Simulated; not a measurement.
# Br4S4Sb4, a composed functional: a self-consistent calculation at fixed positions

Program: an electronic-structure code (development build), plane waves with its own PAW datasets. The cell is a slab in vacuum. It was generated, and needn't be a real material.

## Input

Lengths are in Å, energies in eV and positions fractional. Keys for the starting density, mixing and convergence are left out.

```yaml
crystal:
  lattice:
    - [7.931855, 0.0, 0.0]
    - [-0.041887, -3.751071, 0.0]
    - [0.0, 0.0, 24.93917065]
  atoms:
    - { symbol: Br, position: [0.523015, 0.195981, 0.53337045] }
    - { symbol: Br, position: [0.529959, 0.702656, 0.6591707] }
    - { symbol: Br, position: [0.039812, 0.243361, 0.47104919] }
    - { symbol: Br, position: [0.007446, 0.730102, 0.3408293] }
    - { symbol: S, position: [0.864819, 0.183986, 0.61476164] }
    - { symbol: S, position: [0.165701, 0.657484, 0.5756998] }
    - { symbol: S, position: [0.324843, 0.214869, 0.38495784] }
    - { symbol: S, position: [0.681096, 0.718181, 0.42676954] }
    - { symbol: Sb, position: [0.169224, 0.16461, 0.64455469] }
    - { symbol: Sb, position: [0.898935, 0.704543, 0.54397675] }
    - { symbol: Sb, position: [0.623415, 0.234973, 0.35860299] }
    - { symbol: Sb, position: [0.392537, 0.728696, 0.45554827] }
kpoints:
  mp_grid: { grid: [3, 5, 1], shift: [0.0, 0.5, 0.0] }
magnetization:
  spin_polarized: false
scf:
  occupations: { method: fermi_dirac, width: 0.0623 }
  lower_state_search: "off"
hamiltonian:
  pseudopotentials: { kind: paw }
  xc:
    exchange: { pbe: { weight: 1.0, kappa: 0.469, mu: 0.26 } }
    correlation: pbe
efield:
  axis: 3
  dipole_correction: true
  amplitude: -0.267
basis:
  ecutwfc: 420
```

## Result

- Free energy: -40809.1136 eV per cell, -3400.7595 eV per atom (its zero depends on the PAW datasets)
- Energy extrapolated to zero smearing: -40809.1016 eV per cell
- Valence electrons: 112
- k-points at the start of the run: 8
- Spin: not polarised

Electrons near each atom are the smooth valence density's integral over a sphere (radii in Å: Br 1.40, S 1.32, Sb 1.40). The spheres may overlap, only waves up to 11 Å⁻¹ are summed, and the values aren't ionic charges.

| Atom | Electrons |
|---|---|
| Br 1 | 6.02 |
| Br 2 | 5.94 |
| Br 3 | 6.06 |
| Br 4 | 5.93 |
| S 5 | 5.33 |
| S 6 | 5.50 |
| S 7 | 5.30 |
| S 8 | 5.36 |
| Sb 9 | 12.94 |
| Sb 10 | 13.16 |
| Sb 11 | 12.96 |
| Sb 12 | 13.04 |

Long-wave Fourier components of the smooth valence density, as its integral over the cell times exp(-iG·r), in electrons:

| h k l | d, Å | Re | Im |
|---|---|---|---|
| 0 0 1 | 24.939 | -87.5 | 0.48 |
| 0 0 2 | 12.470 | 32.8 | -0.31 |
| 0 0 3 | 8.313 | 12.6 | -0.32 |
| 1 0 0 | 7.931 | -1.19 | -3.01 |
| 1 0 1 | 7.558 | 9.23 | 13.6 |
| 1 0 -1 | 7.558 | -8.20 | -9.35 |
| 1 0 2 | 6.692 | -7.38 | -20.4 |
| 1 0 -2 | 6.692 | 9.28 | 20.0 |
| 0 0 4 | 6.235 | -23.6 | 0.61 |
| 1 0 3 | 5.739 | -4.42 | 21.3 |
| 1 0 -3 | 5.739 | 0.28 | -23.9 |
| 0 0 5 | 4.988 | 6.38 | -0.08 |
| 1 0 4 | 4.902 | 17.8 | -15.4 |
| 1 0 -4 | 4.902 | -13.9 | 18.0 |

This state isn't known to be the ground state.
